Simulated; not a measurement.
# Ga2Na2As4K3Cs, PBE: a self-consistent calculation at fixed positions

Program: an electronic-structure code (development build), plane waves with its own PAW datasets. The cell is a crystal's, with a point defect. It was generated, and needn't be a real material.

## Input

Lengths are in Å, energies in eV and positions fractional. Keys for the starting density, mixing and convergence are left out.

```yaml
crystal:
  lattice:
    - [0.003523, 0.040538, 6.612936]
    - [6.570246, -0.040063, 0.003609]
    - [3.239304, 7.59449, -3.259001]
  atoms:
    - { symbol: Ga, position: [0.755535, 0.493803, 0.999069] }
    - { symbol: Ga, position: [0.247347, 0.494879, 0.998017] }
    - { symbol: Na, position: [0.245526, 0.004747, 0.992636] }
    - { symbol: Na, position: [0.752699, 0.009846, 0.999787] }
    - { symbol: As, position: [0.599569, 0.605009, 0.194853] }
    - { symbol: As, position: [0.399089, 0.396824, 0.805713] }
    - { symbol: As, position: [0.899493, 0.793277, 0.806407] }
    - { symbol: As, position: [0.097966, 0.200506, 0.185171] }
    - { symbol: K, position: [0.825632, 0.409348, 0.655275] }
    - { symbol: K, position: [0.170952, 0.587429, 0.346863] }
    - { symbol: K, position: [0.67109, 0.079161, 0.347601] }
    - { symbol: Cs, position: [0.317653, 0.923188, 0.649525] }
kpoints:
  mp_grid: { grid: [3, 3, 3], shift: [0.0, 0.5, 0.5] }
magnetization:
  spin_polarized: false
scf:
  occupations: { method: fermi_dirac }
  lower_state_search: "off"
hamiltonian:
  pseudopotentials: { kind: paw }
  xc: pbe
basis:
  ecutwfc: 420
```

## Result

- Free energy: -40253.2651 eV per cell, -3354.4388 eV per atom (its zero depends on the PAW datasets)
- Energy extrapolated to zero smearing: -40253.2645 eV per cell
- Valence electrons: 140
- k-points at the start of the run: 14
- Spin: not polarised

Electrons near each atom are the smooth valence density's integral over a sphere (radii in Å: Ga 1.40, Na 1.40, As 1.40, K 1.40, Cs 1.40). The spheres may overlap, only waves up to 11 Å⁻¹ are summed, and the values aren't ionic charges.

| Atom | Electrons |
|---|---|
| Ga 1 | 12.01 |
| Ga 2 | 12.03 |
| Na 3 | 8.36 |
| Na 4 | 8.36 |
| As 5 | 14.05 |
| As 6 | 14.12 |
| As 7 | 14.10 |
| As 8 | 14.12 |
| K 9 | 7.84 |
| K 10 | 7.84 |
| K 11 | 7.85 |
| Cs 12 | 6.74 |

Long-wave Fourier components of the smooth valence density, as its integral over the cell times exp(-iG·r), in electrons:

| h k l | d, Å | Re | Im |
|---|---|---|---|
| 0 0 1 | 7.634 | 43.3 | 0.39 |
| 1 0 0 | 6.095 | 1.73 | 0.69 |
| 0 1 0 | 6.061 | -21.0 | -1.92 |
| 1 0 -1 | 6.041 | 1.24 | -1.38 |
| 0 1 1 | 6.009 | -19.0 | -2.76 |
| 1 1 0 | 4.663 | 0.30 | 1.00 |
| 1 -1 -1 | 4.658 | 1.44 | -0.86 |
| 1 0 1 | 4.057 | 0.62 | 0.02 |
| 0 1 -1 | 4.047 | -2.96 | -0.15 |
| 1 0 -2 | 4.010 | -0.09 | 0.34 |
| 1 -1 0 | 4.006 | 22.6 | 0.52 |
| 0 1 2 | 4.000 | -3.10 | -1.28 |
| 1 1 1 | 3.980 | -24.2 | -1.73 |
| 1 1 -1 | 3.979 | 21.9 | -1.30 |

This state isn't known to be the ground state.
